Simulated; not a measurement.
# Ag4Se4K4, PBE: a self-consistent calculation at fixed positions

Program: an electronic-structure code (development build), plane waves with its own PAW datasets. The cell is strained, with displaced atoms. It was generated, and needn't be a real material.

## Input

Lengths are in Å, energies in eV and positions fractional. Keys for the starting density, mixing and convergence are left out.

```yaml
crystal:
  lattice:
    - [9.376408, -0.011165, -0.028998]
    - [-0.005583, 4.603291, -0.004975]
    - [-0.024347, -0.008355, 7.81846]
  atoms:
    - { symbol: Ag, position: [0.009484, 0.008994, 0.013113] }
    - { symbol: Ag, position: [0.499952, 0.994646, 0.004715] }
    - { symbol: Ag, position: [0.236477, 0.501344, 0.96741] }
    - { symbol: Ag, position: [0.762329, 0.492675, 0.022927] }
    - { symbol: Se, position: [0.997892, 0.455755, 0.194404] }
    - { symbol: Se, position: [0.473898, 0.539003, 0.219505] }
    - { symbol: Se, position: [0.259706, 0.988755, 0.788968] }
    - { symbol: Se, position: [0.760868, 0.999653, 0.767221] }
    - { symbol: K, position: [0.992514, 0.47343, 0.653864] }
    - { symbol: K, position: [0.514753, 0.496591, 0.656279] }
    - { symbol: K, position: [0.235324, 0.956175, 0.347631] }
    - { symbol: K, position: [0.766463, 0.041237, 0.353576] }
kpoints:
  mp_grid: { grid: [2, 4, 3], shift: [0.5, 0.5, 0.5] }
magnetization:
  spin_polarized: false
scf:
  occupations: { method: fermi_dirac }
  lower_state_search: "off"
hamiltonian:
  pseudopotentials: { kind: paw }
  xc: pbe
basis:
  ecutwfc: 420
```

## Result

- Free energy: -58397.0171 eV per cell, -4866.4181 eV per atom (its zero depends on the PAW datasets)
- Energy extrapolated to zero smearing: -58397.0168 eV per cell
- Valence electrons: 176
- k-points at the start of the run: 12
- Spin: not polarised

Electrons near each atom are the smooth valence density's integral over a sphere (radii in Å: Ag 1.40, Se 1.40, K 1.40). The spheres may overlap, only waves up to 11 Å⁻¹ are summed, and the values aren't ionic charges.

| Atom | Electrons |
|---|---|
| Ag 1 | 18.00 |
| Ag 2 | 17.92 |
| Ag 3 | 17.97 |
| Ag 4 | 17.92 |
| Se 5 | 15.06 |
| Se 6 | 14.91 |
| Se 7 | 14.97 |
| Se 8 | 14.92 |
| K 9 | 7.85 |
| K 10 | 7.82 |
| K 11 | 7.84 |
| K 12 | 7.86 |

Long-wave Fourier components of the smooth valence density, as the integral over the cell of the density times exp(-iG·r), in electrons:

| h k l | d, Å | Re | Im |
|---|---|---|---|
| 1 0 0 | 9.376 | 4.79 | -2.22 |
| 0 0 1 | 7.818 | 65.4 | 0.10 |
| 1 0 -1 | 6.023 | 1.58 | -2.56 |
| 1 0 1 | 5.986 | 6.03 | -5.35 |
| 2 0 0 | 4.688 | -0.11 | 5.66 |
| 0 1 0 | 4.603 | 0.54 | -1.55 |
| 1 -1 0 | 4.136 | -6.80 | 9.27 |
| 1 1 0 | 4.128 | 4.45 | -8.89 |
| 2 0 -1 | 4.032 | 0.84 | 31.1 |
| 2 0 1 | 4.010 | 5.61 | -31.6 |
| 0 1 -1 | 3.970 | -1.59 | -26.9 |
| 0 1 1 | 3.963 | -2.10 | 25.6 |
| 0 0 2 | 3.909 | 3.45 | -5.59 |
| 1 1 -1 | 3.658 | 2.71 | -0.34 |

This state isn't known to be the ground state.
